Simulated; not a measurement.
# Ge4O8, a composed functional: a self-consistent calculation at fixed positions

Program: an electronic-structure code (development build), plane waves with its own PAW datasets. The cell is a known structure type with other elements put in, at an estimated volume. It was generated, and needn't be a real material.

## Input

Lengths are in Å, energies in eV and positions fractional. Keys for the starting density, mixing and convergence are left out.

```yaml
crystal:
  lattice:
    - [5.146076, 0.0, 0.0]
    - [0.0, 5.146076, 0.0]
    - [0.0, 0.0, 7.21976]
  atoms:
    - { symbol: Ge, position: [0.29665, 0.29665, 0.0] }
    - { symbol: Ge, position: [0.20335, 0.79665, 0.25] }
    - { symbol: Ge, position: [0.70335, 0.70335, 0.5] }
    - { symbol: Ge, position: [0.79665, 0.20335, 0.75] }
    - { symbol: O, position: [0.2406, 0.0966, 0.17468] }
    - { symbol: O, position: [0.4034, 0.7406, 0.42468] }
    - { symbol: O, position: [0.7594, 0.9034, 0.67468] }
    - { symbol: O, position: [0.5966, 0.2594, 0.92468] }
    - { symbol: O, position: [0.7406, 0.4034, 0.57532] }
    - { symbol: O, position: [0.9034, 0.7594, 0.32532] }
    - { symbol: O, position: [0.2594, 0.5966, 0.07532] }
    - { symbol: O, position: [0.0966, 0.2406, 0.82532] }
kpoints:
  mp_grid: { grid: [4, 4, 3], shift: [0.0, 0.0, 0.0] }
magnetization:
  spin_polarized: false
scf:
  occupations: { method: tetrahedron }
  lower_state_search: "off"
hamiltonian:
  pseudopotentials: { kind: paw }
  xc: { exchange: { pbe: 0.74, rpw86: 0.26 }, correlation: pbe }
basis:
  ecutwfc: 420
```

## Result

- Free energy: -21759.6877 eV per cell, -1813.3073 eV per atom (its zero depends on the PAW datasets)
- Valence electrons: 104
- k-points at the start of the run: 12
- Spin: not polarised

Electrons near each atom are the smooth valence density's integral over a sphere (radii in Å: Ge 1.40, O 0.95). The spheres may overlap, only waves up to 11 Å⁻¹ are summed, and the values aren't ionic charges.

| Atom | Electrons |
|---|---|
| Ge 1 | 16.35 |
| Ge 2 | 16.35 |
| Ge 3 | 16.35 |
| Ge 4 | 16.35 |
| O 5 | 6.02 |
| O 6 | 6.02 |
| O 7 | 6.02 |
| O 8 | 6.02 |
| O 9 | 6.02 |
| O 10 | 6.02 |
| O 11 | 6.02 |
| O 12 | 6.02 |

Long-wave Fourier components of the smooth valence density, as the integral over the cell of the density times exp(-iG·r), in electrons:

| h k l | d, Å | Re | Im |
|---|---|---|---|
| 0 1 1 | 4.191 | 32.5 | -32.5 |
| 0 1 -1 | 4.191 | -32.5 | -32.5 |
| 1 0 1 | 4.191 | -32.5 | -32.5 |
| 1 0 -1 | 4.191 | 32.5 | -32.5 |
| 1 1 0 | 3.639 | 5.35 | 0.00 |
| 1 -1 0 | 3.639 | 5.35 | 0.00 |
| 1 1 1 | 3.249 | 0.00 | 16.7 |
| 1 1 -1 | 3.249 | 0.00 | 16.7 |
| 1 -1 1 | 3.249 | -16.7 | 0.00 |
| 1 -1 -1 | 3.249 | 16.7 | 0.00 |
| 0 1 2 | 2.955 | -20.2 | 0.00 |
| 0 1 -2 | 2.955 | -20.2 | 0.00 |
| 1 0 2 | 2.955 | -20.2 | 0.00 |
| 1 0 -2 | 2.955 | -20.2 | 0.00 |

This state isn't known to be the ground state.
